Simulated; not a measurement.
# CoFe, revPBE: a self-consistent calculation at fixed positions

Program: an electronic-structure code (development build), plane waves with its own PAW datasets. The cell is a known structure type with other elements put in, at an estimated volume, with no exact symmetry. It was generated, and needn't be a real material.

## Input

Lengths are in Å, energies in eV and positions fractional. Keys for the starting density, mixing and convergence are left out.

```yaml
crystal:
  lattice:
    - [2.49884051, 0.04225892, 0.03220248]
    - [-1.19674228, 2.06958912, -0.05134071]
    - [0.03616202, 0.02746214, 4.10197937]
  atoms:
    - { symbol: Co, position: [0.321359712, 0.647504306, 0.235484243], spin: 2.86, spin_axis: [0.0, 0.0, 1.0] }
    - { symbol: Fe, position: [0.700088233, 0.377641215, 0.773561394], spin: 3.81, spin_axis: [1.0, 0.0, 0.0] }
kpoints:
  mp_grid: { grid: [8, 8, 5], shift: [0.5, 0.0, 0.0] }
magnetization:
  noncollinear: true
  spin_orbit: false
scf:
  occupations: { method: fermi_dirac }
hamiltonian:
  pseudopotentials: { kind: paw }
  xc: revpbe
basis:
  ecutwfc: 420
```

## Result

The moments were held by a constraint that the input above leaves out: spin_locking {"lock_directions": true}.

- Free energy: -9613.0368 eV per cell, -4806.5184 eV per atom (its zero depends on the PAW datasets)
- Energy extrapolated to zero smearing: -9612.9770 eV per cell
- Valence electrons: 33
- k-points at the start of the run: 160
- Spin: spinor wavefunctions
- Total spin moment of the cell: about (0.0, 0.0, 1.1) μB

Electrons near each atom are the smooth valence density's integral over a sphere (radii in Å: Co 1.39, Fe 1.40). The spheres may overlap, only waves up to 11 Å⁻¹ are summed, and the values aren't ionic charges. The spin moments are the program's own, under a smooth weight round each atom that overlaps its neighbours', so an atom can show some of a neighbour's spin and they needn't add up to the total.

| Atom | Electrons | Spin moment (x, y, z), μB |
|---|---|---|
| Co 1 | 17.18 | 0.00, 0.00, 1.11 |
| Fe 2 | 16.26 | 0.00, 0.00, 0.01 |

Long-wave Fourier components of the smooth valence density, as its integral over the cell times exp(-iG·r), in electrons:

| h k l | d, Å | Re | Im |
|---|---|---|---|
| 0 0 1 | 4.101 | 3.27 | -1.18 |
| 1 0 0 | 2.184 | -7.23 | -0.61 |
| 1 -1 0 | 2.105 | -8.41 | 0.96 |
| 0 1 0 | 2.090 | -12.2 | 1.85 |
| 0 0 2 | 2.050 | -17.7 | 0.73 |
| 1 0 1 | 1.939 | -16.7 | 1.91 |
| 1 0 -1 | 1.917 | 15.0 | -1.15 |
| 1 -1 1 | 1.891 | 14.1 | 0.42 |
| 0 1 -1 | 1.870 | -13.8 | 0.03 |
| 1 -1 -1 | 1.854 | -15.6 | -1.02 |
| 0 1 1 | 1.854 | 11.0 | -0.31 |
| 1 0 2 | 1.505 | 1.98 | 0.91 |
| 1 -1 2 | 1.487 | 8.28 | -1.25 |
| 1 0 -2 | 1.485 | 7.46 | 0.86 |
